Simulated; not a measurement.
# BaTiO3, a composed functional: a self-consistent calculation at fixed positions

Program: an electronic-structure code (development build), plane waves with its own PAW datasets. The cell matches entry 5910149 of the Crystallography Open Database, at 1.024 times its volume per atom.

## Input

Lengths are in Å, energies in eV and positions fractional. Keys for the starting density, mixing and convergence are left out.

```yaml
crystal:
  lattice:
    - [4.00085632, 0.0, 0.0]
    - [0.0, 4.00085632, 0.0]
    - [0.0, 0.0, 4.00085632]
  atoms:
    - { symbol: Ba, position: [0.0, 0.0, 0.0] }
    - { symbol: Ti, position: [0.5, 0.5, 0.5], spin: 1.0 }
    - { symbol: O, position: [0.5, 0.5, 0.0] }
    - { symbol: O, position: [0.0, 0.5, 0.5] }
    - { symbol: O, position: [0.5, 0.0, 0.5] }
kpoints:
  mp_grid: { grid: [3, 3, 3], shift: [0, 0, 0] }
magnetization:
  spin_polarized: true
scf:
  occupations: { method: fermi_dirac }
hamiltonian:
  pseudopotentials: { kind: paw }
  xc: { exchange: pbe, correlation: pbe, exx: { coeff: 0.433 } }
basis:
  ecutwfc: 420
```

## Result

The hybrid ran on the mesh above. Its free energy and density were then corrected to a 5×5×5 mesh, by adding the change that a PBE run showed between the two meshes.

- Free energy: -10165.7520 eV per cell, -2033.1504 eV per atom (its zero depends on the PAW datasets)
- Valence electrons: 40
- k-points at the start of the run: 4
- Spin: collinear, with every site's spin moment under 0.01 μB

Electrons near each atom are the smooth valence density's integral over a sphere (radii in Å: Ba 1.40, Ti 1.40, O 0.95). The spheres may overlap, only waves up to 11 Å⁻¹ are summed, and the values aren't ionic charges.

| Atom | Electrons |
|---|---|
| Ba 1 | 7.42 |
| Ti 2 | 11.50 |
| O 3 | 5.78 |
| O 4 | 5.78 |
| O 5 | 5.78 |

Long-wave Fourier components of the smooth valence density, as its integral over the cell times exp(-iG·r), in electrons:

| h k l | d, Å | Re | Im |
|---|---|---|---|
| 0 0 1 | 4.001 | -8.44 | 0.00 |
| 0 1 0 | 4.001 | -8.44 | 0.00 |
| 1 0 0 | 4.001 | -8.44 | 0.00 |
| 0 1 1 | 2.829 | 5.33 | 0.00 |
| 0 1 -1 | 2.829 | 5.33 | 0.00 |
| 1 0 1 | 2.829 | 5.33 | 0.00 |
| 1 0 -1 | 2.829 | 5.33 | 0.00 |
| 1 1 0 | 2.829 | 5.33 | 0.00 |
| 1 -1 0 | 2.829 | 5.33 | 0.00 |
| 1 1 1 | 2.310 | 7.24 | 0.00 |
| 1 1 -1 | 2.310 | 7.24 | 0.00 |
| 1 -1 1 | 2.310 | 7.24 | 0.00 |
| 1 -1 -1 | 2.310 | 7.24 | 0.00 |
| 0 0 2 | 2.000 | 14.8 | 0.00 |

This state isn't known to be the ground state.
